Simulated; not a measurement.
# TiSi3, PBE: a self-consistent calculation at fixed positions

Program: an electronic-structure code (development build), plane waves with its own PAW datasets. The cell is a known structure type with other elements put in, at an estimated volume. It was generated, and needn't be a real material.

## Input

Lengths are in Å, energies in eV and positions fractional. Keys for the starting density, mixing and convergence are left out.

```yaml
crystal:
  lattice:
    - [0.0, 3.608653, 0.0]
    - [3.608653, 0.0, 0.0]
    - [1.804326, 1.804326, -4.159142]
  atoms:
    - { symbol: Ti, position: [0.0, 0.0, 0.0] }
    - { symbol: Si, position: [0.5, 0.5, 0.0] }
    - { symbol: Si, position: [0.75, 0.25, 0.5] }
    - { symbol: Si, position: [0.25, 0.75, 0.5] }
kpoints:
  mp_grid: { grid: [5, 5, 4], shift: [0.5, 0.5, 0.5] }
magnetization:
  spin_polarized: false
scf:
  occupations: { method: fermi_dirac }
  lower_state_search: "off"
hamiltonian:
  pseudopotentials: { kind: paw }
  xc: pbe
basis:
  ecutwfc: 420
```

## Result

- Free energy: -4407.5362 eV per cell, -1101.8840 eV per atom (its zero depends on the PAW datasets)
- Energy extrapolated to zero smearing: -4407.5004 eV per cell
- Valence electrons: 24
- k-points at the start of the run: 30
- Spin: not polarised

Electrons near each atom are the smooth valence density's integral over a sphere (radii in Å: Ti 1.40, Si 1.40). The spheres may overlap, only waves up to 11 Å⁻¹ are summed, and the values aren't ionic charges.

| Atom | Electrons |
|---|---|
| Ti 1 | 11.31 |
| Si 2 | 3.64 |
| Si 3 | 3.64 |
| Si 4 | 3.64 |

Long-wave Fourier components of the smooth valence density, as its integral over the cell times exp(-iG·r), in electrons:

| h k l | d, Å | Re | Im |
|---|---|---|---|
| 0 0 1 | 4.159 | 7.02 | 0.00 |
| 0 1 0 | 3.311 | 6.54 | 0.00 |
| 0 1 1 | 3.311 | 6.54 | 0.00 |
| 1 0 0 | 3.311 | 6.54 | 0.00 |
| 1 0 1 | 3.311 | 6.54 | 0.00 |
| 1 1 1 | 2.552 | 5.74 | 0.00 |
| 1 -1 0 | 2.552 | 5.74 | 0.00 |
| 0 1 2 | 2.199 | 5.13 | 0.00 |
| 0 1 -1 | 2.199 | 5.14 | 0.00 |
| 1 0 2 | 2.199 | 5.13 | 0.00 |
| 1 0 -1 | 2.199 | 5.14 | 0.00 |
| 1 1 0 | 2.175 | 5.84 | 0.00 |
| 1 1 2 | 2.175 | 5.85 | 0.00 |
| 1 -1 1 | 2.175 | 5.84 | 0.00 |

This state isn't known to be the ground state.
